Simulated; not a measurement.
# Hf2I4, PBE with spin-orbit coupling: a self-consistent calculation at fixed positions

Program: an electronic-structure code (development build), plane waves with its own PAW datasets. The cell is a known structure type with other elements put in, at an estimated volume. It was generated, and needn't be a real material.

## Input

Lengths are in Å, energies in eV and positions fractional. Keys for the starting density, mixing and convergence are left out.

```yaml
crystal:
  lattice:
    - [0.0, 4.878613, 4.878613]
    - [4.878613, 0.0, 4.878613]
    - [4.878613, 4.878613, 0.0]
  atoms:
    - { symbol: Hf, position: [0.0, 0.0, 0.0] }
    - { symbol: Hf, position: [0.25, 0.25, 0.25] }
    - { symbol: I, position: [0.625, 0.625, 0.625] }
    - { symbol: I, position: [0.125, 0.625, 0.625] }
    - { symbol: I, position: [0.625, 0.625, 0.125] }
    - { symbol: I, position: [0.625, 0.125, 0.625] }
kpoints:
  mp_grid: { grid: [3, 3, 3], shift: [0.0, 0.0, 0.0] }
magnetization:
  noncollinear: true
  spin_orbit: true
scf:
  occupations: { method: fermi_dirac }
hamiltonian:
  pseudopotentials: { kind: paw_fr }
  xc: pbe
basis:
  ecutwfc: 420
```

## Result

- Free energy: -61536.0221 eV per cell, -10256.0037 eV per atom (its zero depends on the PAW datasets)
- Energy extrapolated to zero smearing: -61535.8153 eV per cell
- Valence electrons: 120
- k-points at the start of the run: 4
- Spin: spinor wavefunctions, with every site's spin moment under 0.01 μB

Electrons near each atom are the smooth valence density's integral over a sphere (radii in Å: Hf 1.40, I 1.40). The spheres may overlap, only waves up to 11 Å⁻¹ are summed, and the values aren't ionic charges.

| Atom | Electrons |
|---|---|
| Hf 1 | 23.41 |
| Hf 2 | 23.41 |
| I 3 | 14.99 |
| I 4 | 14.99 |
| I 5 | 14.99 |
| I 6 | 14.99 |

Long-wave Fourier components of the smooth valence density, as its integral over the cell times exp(-iG·r), in electrons:

| h k l | d, Å | Re | Im |
|---|---|---|---|
| 0 0 1 | 5.633 | 2.13 | -2.13 |
| 0 1 0 | 5.633 | 2.13 | -2.13 |
| 1 0 0 | 5.633 | 2.13 | -2.13 |
| 1 1 1 | 5.633 | 2.13 | 2.13 |
| 0 1 -1 | 3.450 | 37.2 | 0.00 |
| 1 0 -1 | 3.450 | 37.2 | 0.00 |
| 1 1 2 | 3.450 | 37.2 | 0.00 |
| 1 2 1 | 3.450 | 37.2 | 0.00 |
| 1 -1 0 | 3.450 | 37.2 | 0.00 |
| 2 1 1 | 3.450 | 37.2 | 0.00 |
| 0 1 2 | 2.942 | 31.0 | 31.0 |
| 0 2 1 | 2.942 | 31.0 | 31.0 |
| 1 0 2 | 2.942 | 31.0 | 31.0 |
| 1 1 -1 | 2.942 | 31.0 | -31.0 |

A later search on this cell and these settings reached a state 4.5 meV per atom lower, so the state above isn't the ground state.
